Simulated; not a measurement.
# Sr4Co2O6Cl2, LDA: a self-consistent calculation at fixed positions

Program: an electronic-structure code (development build), plane waves with its own PAW datasets. The cell is a known structure type with other elements put in, at an estimated volume. It was generated, and needn't be a real material.

## Input

Lengths are in Å, energies in eV and positions fractional. Keys for the starting density, mixing and convergence are left out.

```yaml
crystal:
  lattice:
    - [3.8398991, 0.0, 0.0]
    - [0.0, 3.8398991, 0.0]
    - [0.0, 0.0, 14.75203521]
  atoms:
    - { symbol: Sr, position: [0.25, 0.25, 0.0913] }
    - { symbol: Sr, position: [0.75, 0.75, 0.9087] }
    - { symbol: Sr, position: [0.25, 0.25, 0.344] }
    - { symbol: Sr, position: [0.75, 0.75, 0.656] }
    - { symbol: Co, position: [0.75, 0.75, 0.2126] }
    - { symbol: Co, position: [0.25, 0.25, 0.7874] }
    - { symbol: O, position: [0.75, 0.25, 0.2311] }
    - { symbol: O, position: [0.25, 0.75, 0.2311] }
    - { symbol: O, position: [0.25, 0.75, 0.7689] }
    - { symbol: O, position: [0.75, 0.25, 0.7689] }
    - { symbol: O, position: [0.75, 0.75, 0.0759] }
    - { symbol: O, position: [0.25, 0.25, 0.9241] }
    - { symbol: Cl, position: [0.75, 0.75, 0.42521] }
    - { symbol: Cl, position: [0.25, 0.25, 0.57479] }
kpoints:
  mp_grid: { grid: [5, 5, 2], shift: [0.0, 0.0, 0.0] }
magnetization:
  spin_polarized: false
scf:
  occupations: { method: cold, width: 0.1321 }
  lower_state_search: "off"
hamiltonian:
  pseudopotentials: { kind: paw }
  xc: lda
basis:
  ecutwfc: 420
```

## Result

- Free energy: -29337.3122 eV per cell, -2095.5223 eV per atom (its zero depends on the PAW datasets)
- Energy extrapolated to zero smearing: -29337.3148 eV per cell
- Valence electrons: 124
- k-points at the start of the run: 12
- Spin: not polarised

Electrons near each atom are the smooth valence density's integral over a sphere (radii in Å: Sr 1.40, Co 1.39, O 0.95, Cl 1.28). The spheres may overlap, only waves up to 11 Å⁻¹ are summed, and the values aren't ionic charges.

| Atom | Electrons |
|---|---|
| Sr 1 | 8.06 |
| Sr 2 | 8.06 |
| Sr 3 | 8.09 |
| Sr 4 | 8.09 |
| Co 5 | 17.24 |
| Co 6 | 17.24 |
| O 7 | 5.62 |
| O 8 | 5.62 |
| O 9 | 5.62 |
| O 10 | 5.62 |
| O 11 | 5.54 |
| O 12 | 5.54 |
| Cl 13 | 6.22 |
| Cl 14 | 6.22 |

Long-wave Fourier components of the smooth valence density, as its integral over the cell times exp(-iG·r), in electrons:

| h k l | d, Å | Re | Im |
|---|---|---|---|
| 0 0 1 | 14.752 | 14.5 | 0.00 |
| 0 0 2 | 7.376 | -36.3 | 0.00 |
| 0 0 3 | 4.917 | -15.3 | 0.00 |
| 0 1 1 | 3.716 | 19.2 | 0.00 |
| 0 1 -1 | 3.716 | -19.2 | 0.00 |
| 1 0 1 | 3.716 | 19.2 | 0.00 |
| 1 0 -1 | 3.716 | -19.2 | 0.00 |
| 0 0 4 | 3.688 | 12.0 | 0.00 |
| 0 1 2 | 3.406 | 13.3 | 0.00 |
| 0 1 -2 | 3.406 | -13.3 | 0.00 |
| 1 0 2 | 3.406 | 13.3 | 0.00 |
| 1 0 -2 | 3.406 | -13.3 | 0.00 |
| 0 1 3 | 3.026 | -14.1 | 0.00 |
| 0 1 -3 | 3.026 | 14.1 | 0.00 |

This state isn't known to be the ground state.
